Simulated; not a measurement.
# BI2, Hartree-Fock: a self-consistent calculation at fixed positions

Program: an electronic-structure code (development build), plane waves with its own PAW datasets. The cell is a known structure type with other elements put in, then strained and with its atoms displaced. It was generated, and needn't be a real material.

## Input

Lengths are in Å, energies in eV and positions fractional. Keys for the starting density, mixing and convergence are left out.

```yaml
crystal:
  lattice:
    - [1.976105, 3.398144, 0.020953]
    - [-1.990318, 3.40635, 0.006266]
    - [0.024147, 0.025837, 6.511619]
  atoms:
    - { symbol: B, position: [0.987489, 0.97964, 0.006731] }
    - { symbol: I, position: [0.353498, 0.34327, 0.242936] }
    - { symbol: I, position: [0.725679, 0.601859, 0.772716] }
kpoints:
  mp_grid: { grid: [3, 3, 2], shift: [0, 0, 0] }
magnetization:
  spin_polarized: false
scf:
  occupations: { method: cold, width: 0.0274 }
hamiltonian:
  pseudopotentials: { kind: paw }
  xc: hf
basis:
  ecutwfc: 420
```

## Result

The hybrid ran on the mesh above. Its free energy and density were then corrected to a 5×5×3 mesh, by adding the change that a PBE run showed between the two meshes.

- Free energy: -15047.8723 eV per cell, -5015.9574 eV per atom (its zero depends on the PAW datasets)
- Valence electrons: 37
- k-points at the start of the run: 10
- Spin: not polarised

Electrons near each atom are the smooth valence density's integral over a sphere (radii in Å: B 1.15, I 1.40). The spheres may overlap, only waves up to 11 Å⁻¹ are summed, and the values aren't ionic charges.

| Atom | Electrons |
|---|---|
| B 1 | 1.96 |
| I 2 | 15.03 |
| I 3 | 15.03 |

Long-wave Fourier components of the smooth valence density, as its integral over the cell times exp(-iG·r), in electrons:

| h k l | d, Å | Re | Im |
|---|---|---|---|
| 0 0 1 | 6.511 | 5.11 | -0.24 |
| 0 1 0 | 3.433 | -13.9 | -2.47 |
| 1 0 0 | 3.420 | -7.09 | 2.20 |
| 1 1 0 | 3.402 | -7.51 | 0.90 |
| 0 0 2 | 3.256 | -19.7 | 1.96 |
| 1 0 1 | 3.041 | -17.4 | 5.76 |
| 0 1 -1 | 3.040 | 14.2 | 3.16 |
| 0 1 1 | 3.034 | -14.8 | -1.88 |
| 1 1 1 | 3.025 | 18.7 | -2.07 |
| 1 0 -1 | 3.015 | 18.5 | -3.43 |
| 1 1 -1 | 3.006 | -18.1 | 0.81 |
| 1 0 2 | 2.371 | 3.69 | -1.15 |
| 0 1 -2 | 2.365 | 13.0 | 3.56 |
| 1 1 2 | 2.362 | 9.39 | -1.42 |

This state isn't known to be the ground state.
